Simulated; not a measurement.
# Co2Cl4, PBEsol +U with spin-orbit coupling: a self-consistent calculation at fixed positions

Program: an electronic-structure code (development build), plane waves with its own PAW datasets. The cell is a known structure type with other elements put in, at an estimated volume. It was generated, and needn't be a real material.

## Input

Lengths are in Å, energies in eV and positions fractional. Keys for the starting density, mixing and convergence are left out.

```yaml
crystal:
  lattice:
    - [5.84471976, 0.0, 0.0]
    - [0.0, 5.84471976, 0.0]
    - [0.0, 0.0, 3.84203633]
  atoms:
    - { symbol: Co, position: [0.0, 0.0, 0.0] }
    - { symbol: Co, position: [0.5, 0.5, 0.5] }
    - { symbol: Cl, position: [0.304, 0.304, 0.0] }
    - { symbol: Cl, position: [0.696, 0.696, 0.0] }
    - { symbol: Cl, position: [0.804, 0.196, 0.5] }
    - { symbol: Cl, position: [0.196, 0.804, 0.5] }
kpoints:
  mp_grid: { grid: [3, 3, 5], shift: [0.5, 0.5, 0.5] }
magnetization:
  noncollinear: true
  spin_orbit: true
scf:
  occupations: { method: gaussian, width: 0.0344 }
hamiltonian:
  pseudopotentials: { kind: paw_fr }
  xc: pbesol
  hubbard:
    projectors: all-electron-ortho-atomic
    sites: [{ species: Co, l: d, u_eff: 2.3 }]
basis:
  ecutwfc: 420
```

## Result

- Free energy: -14428.0870 eV per cell, -2404.6812 eV per atom (its zero depends on the PAW datasets)
- Energy extrapolated to zero smearing: -14428.0859 eV per cell
- Valence electrons: 62
- k-points at the start of the run: 23 (the crystal's symmetry wasn't imposed)
- Spin: spinor wavefunctions, with every site's spin moment under 0.01 μB

Electrons near each atom are the smooth valence density's integral over a sphere (radii in Å: Co 1.39, Cl 1.28). The spheres may overlap, only waves up to 11 Å⁻¹ are summed, and the values aren't ionic charges.

| Atom | Electrons |
|---|---|
| Co 1 | 16.08 |
| Co 2 | 16.08 |
| Cl 3 | 6.13 |
| Cl 4 | 6.13 |
| Cl 5 | 6.13 |
| Cl 6 | 6.13 |

Eigenvalues of the Hubbard occupation matrices (spin and orbital together):

- Co 1 3d: 0.24 0.24 0.63 0.63 0.98 0.98 0.98 0.98 0.99 0.99
- Co 2 3d: 0.24 0.24 0.63 0.63 0.98 0.98 0.98 0.98 0.99 0.99

Long-wave Fourier components of the smooth valence density, as its integral over the cell times exp(-iG·r), in electrons:

| h k l | d, Å | Re | Im |
|---|---|---|---|
| 1 1 0 | 4.133 | 30.3 | 0.00 |
| 1 -1 0 | 4.133 | 30.3 | 0.00 |
| 0 1 1 | 3.211 | 20.7 | 0.00 |
| 0 1 -1 | 3.211 | 20.7 | 0.00 |
| 1 0 1 | 3.211 | 20.7 | 0.00 |
| 1 0 -1 | 3.211 | 20.7 | 0.00 |
| 0 2 0 | 2.922 | 14.4 | 0.00 |
| 2 0 0 | 2.922 | 14.4 | 0.00 |
| 1 1 1 | 2.814 | -11.1 | 0.00 |
| 1 1 -1 | 2.814 | -11.1 | 0.00 |
| 1 -1 1 | 2.814 | 11.1 | 0.00 |
| 1 -1 -1 | 2.814 | 11.1 | 0.00 |
| 1 2 0 | 2.614 | 6.53 | 0.00 |
| 1 -2 0 | 2.614 | -6.53 | 0.00 |

A later search on this cell and these settings reached a state 502 meV per atom lower, so the state above isn't the ground state.
